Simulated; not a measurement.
# Se2PrRb, r2SCAN: a self-consistent calculation at fixed positions

Program: an electronic-structure code (development build), plane waves with its own PAW datasets. The cell matches entry 4318771 of the Crystallography Open Database, at 0.986 times its volume per atom.

## Input

Lengths are in Å, energies in eV and positions fractional. Keys for the starting density, mixing and convergence are left out.

```yaml
crystal:
  lattice:
    - [4.331709, 0.0, 0.0]
    - [-2.165855, 3.751371, 0.0]
    - [-2.165855, 1.250457, 7.847516]
  atoms:
    - { symbol: Se, position: [0.23421, 0.76579, 0.70263] }
    - { symbol: Se, position: [0.76579, 0.23421, 0.29737] }
    - { symbol: Pr, position: [0.5, 0.5, 0.5] }
    - { symbol: Rb, position: [0.0, 0.0, 0.0] }
kpoints:
  mp_grid: { grid: [5, 5, 3], shift: [0.5, 0.5, 0.0] }
magnetization:
  spin_polarized: false
scf:
  occupations: { method: gaussian, width: 0.1842 }
  lower_state_search: standard
hamiltonian:
  pseudopotentials: { kind: paw }
  xc: r2scan
basis:
  ecutwfc: 500
```

## Result

- Free energy: -21189.4640 eV per cell, -5297.3660 eV per atom (its zero depends on the PAW datasets)
- Energy extrapolated to zero smearing: -21189.3592 eV per cell
- Valence electrons: 54
- k-points at the start of the run: 24
- Spin: not polarised

Electrons near each atom are the smooth valence density's integral over a sphere (radii in Å: Se 1.40, Pr 1.40, Rb 1.40). The spheres may overlap, only waves up to 11 Å⁻¹ are summed, and the values aren't ionic charges.

| Atom | Electrons |
|---|---|
| Se 1 | 15.13 |
| Se 2 | 15.13 |
| Pr 3 | 10.31 |
| Rb 4 | 7.46 |

Long-wave Fourier components of the smooth valence density, as its integral over the cell times exp(-iG·r), in electrons:

| h k l | d, Å | Re | Im |
|---|---|---|---|
| 0 0 1 | 7.848 | -12.3 | 0.00 |
| 0 0 2 | 3.924 | -8.03 | 0.00 |
| 0 1 0 | 3.705 | 0.59 | 0.00 |
| 1 0 0 | 3.705 | 0.59 | 0.00 |
| 1 -1 -1 | 3.705 | 0.59 | 0.00 |
| 0 1 1 | 3.574 | -11.9 | 0.00 |
| 1 0 -1 | 3.574 | -11.9 | 0.00 |
| 1 -1 0 | 3.574 | -11.9 | 0.00 |
| 0 1 -1 | 3.163 | 31.4 | 0.00 |
| 1 -1 -2 | 3.163 | 31.4 | 0.00 |
| 1 0 1 | 3.163 | 31.4 | 0.00 |
| 0 1 2 | 2.934 | 8.90 | 0.00 |
| 1 -1 1 | 2.934 | 8.89 | 0.00 |
| 1 0 -2 | 2.934 | 8.90 | 0.00 |

This state isn't known to be the ground state.
